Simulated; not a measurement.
# TlCs2F6Bi, a composed functional: a self-consistent calculation at fixed positions

Program: an electronic-structure code (development build), plane waves with its own PAW datasets. The cell is strained, with displaced atoms. It was generated, and needn't be a real material.

## Input

Lengths are in Å, energies in eV and positions fractional. Keys for the starting density, mixing and convergence are left out.

```yaml
crystal:
  lattice:
    - [-0.08858, 4.848284, 4.922907]
    - [4.645946, 0.033478, 4.800849]
    - [4.904535, 4.984816, -0.225111]
  atoms:
    - { symbol: Tl, position: [0.500836, 0.503993, 0.482881] }
    - { symbol: Cs, position: [0.229659, 0.226644, 0.274945] }
    - { symbol: Cs, position: [0.757238, 0.762316, 0.75478] }
    - { symbol: F, position: [0.787903, 0.244707, 0.225631] }
    - { symbol: F, position: [0.229008, 0.776648, 0.225381] }
    - { symbol: F, position: [0.244718, 0.769321, 0.749005] }
    - { symbol: F, position: [0.760015, 0.222313, 0.751302] }
    - { symbol: F, position: [0.214115, 0.244185, 0.768234] }
    - { symbol: F, position: [0.775365, 0.79932, 0.217427] }
    - { symbol: Bi, position: [0.014602, 0.03209, 0.992236] }
kpoints:
  mp_grid: { grid: [3, 4, 3], shift: [0.0, 0.5, 0.5] }
magnetization:
  spin_polarized: false
scf:
  occupations: { method: fermi_dirac, width: 0.0239 }
  lower_state_search: "off"
hamiltonian:
  pseudopotentials: { kind: paw }
  xc:
    exchange: { pbe: { weight: 1.0, kappa: 0.91, mu: 0.2386 } }
    correlation: pbesol
basis:
  ecutwfc: 420
```

## Result

- Free energy: -40230.2598 eV per cell, -4023.0260 eV per atom (its zero depends on the PAW datasets)
- Energy extrapolated to zero smearing: -40230.2598 eV per cell
- Valence electrons: 88
- k-points at the start of the run: 18
- Spin: not polarised

Electrons near each atom are the smooth valence density's integral over a sphere (radii in Å: Tl 1.40, Cs 1.40, F 0.96, Bi 1.40). The spheres may overlap, only waves up to 11 Å⁻¹ are summed, and the values aren't ionic charges.

| Atom | Electrons |
|---|---|
| Tl 1 | 11.18 |
| Cs 2 | 6.68 |
| Cs 3 | 6.68 |
| F 4 | 6.70 |
| F 5 | 6.69 |
| F 6 | 6.66 |
| F 7 | 6.66 |
| F 8 | 6.73 |
| F 9 | 6.66 |
| Bi 10 | 12.71 |

Long-wave Fourier components of the smooth valence density, as its integral over the cell times exp(-iG·r), in electrons:

| h k l | d, Å | Re | Im |
|---|---|---|---|
| 0 0 1 | 5.893 | 4.77 | -0.20 |
| 1 0 0 | 5.678 | 8.01 | -0.97 |
| 1 1 1 | 5.545 | 2.33 | -3.57 |
| 0 1 0 | 5.490 | 8.01 | -2.28 |
| 1 1 0 | 4.964 | 23.3 | -4.48 |
| 1 0 1 | 4.897 | 22.9 | 0.50 |
| 0 1 1 | 4.809 | 22.6 | -0.84 |
| 1 0 -1 | 3.582 | 14.3 | 0.68 |
| 0 1 -1 | 3.520 | 13.7 | -0.94 |
| 1 1 2 | 3.491 | 12.8 | -3.56 |
| 2 1 1 | 3.454 | 12.8 | -5.54 |
| 1 -1 0 | 3.374 | 12.7 | 3.48 |
| 1 2 1 | 3.339 | 11.8 | 1.58 |
| 1 1 -1 | 3.068 | -0.31 | -1.06 |

This state isn't known to be the ground state.
